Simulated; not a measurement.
# SePt, PBE: a self-consistent calculation at fixed positions

Program: an electronic-structure code (development build), plane waves with its own PAW datasets. The cell is a known structure type with other elements put in, then strained and with its atoms displaced. It was generated, and needn't be a real material.

## Input

Lengths are in Å, energies in eV and positions fractional. Keys for the starting density, mixing and convergence are left out.

```yaml
crystal:
  lattice:
    - [0.091079, 2.684736, 2.662275]
    - [2.767699, 0.040445, 2.712909]
    - [2.744663, 2.712334, 0.063481]
  atoms:
    - { symbol: Se, position: [0.449886, 0.493505, 0.506614] }
    - { symbol: Pt, position: [0.967272, 0.991553, 0.054374] }
kpoints:
  mp_grid: { grid: [6, 6, 6], shift: [0.0, 0.0, 0.0] }
magnetization:
  spin_polarized: false
scf:
  occupations: { method: fermi_dirac }
  lower_state_search: "off"
hamiltonian:
  pseudopotentials: { kind: paw }
  xc: pbe
basis:
  ecutwfc: 420
```

## Result

- Free energy: -17992.0158 eV per cell, -8996.0079 eV per atom (its zero depends on the PAW datasets)
- Energy extrapolated to zero smearing: -17991.9897 eV per cell
- Valence electrons: 34
- k-points at the start of the run: 112
- Spin: not polarised

Electrons near each atom are the smooth valence density's integral over a sphere (radii in Å: Se 1.40, Pt 1.40). The spheres may overlap, only waves up to 11 Å⁻¹ are summed, and the values aren't ionic charges.

| Atom | Electrons |
|---|---|
| Se 1 | 15.08 |
| Pt 2 | 16.92 |

Long-wave Fourier components of the smooth valence density, as its integral over the cell times exp(-iG·r), in electrons:

| h k l | d, Å | Re | Im |
|---|---|---|---|
| 1 1 1 | 3.171 | 0.72 | -4.42 |
| 0 1 0 | 3.108 | 0.16 | 0.15 |
| 0 0 1 | 3.072 | -0.51 | -3.27 |
| 1 0 0 | 3.031 | 0.39 | -1.14 |
| 0 1 1 | 2.708 | 19.4 | -2.81 |
| 1 0 1 | 2.678 | 19.2 | 1.34 |
| 1 1 0 | 2.654 | 18.5 | 5.89 |
| 1 2 1 | 1.937 | 13.1 | 2.42 |
| 1 1 2 | 1.928 | 12.7 | -0.47 |
| 2 1 1 | 1.889 | 11.6 | 5.00 |
| 0 1 -1 | 1.881 | 12.5 | 2.81 |
| 1 -1 0 | 1.881 | 12.7 | 2.84 |
| 1 0 -1 | 1.857 | 11.5 | 5.41 |
| 1 2 2 | 1.660 | -2.01 | -3.56 |

This state isn't known to be the ground state.
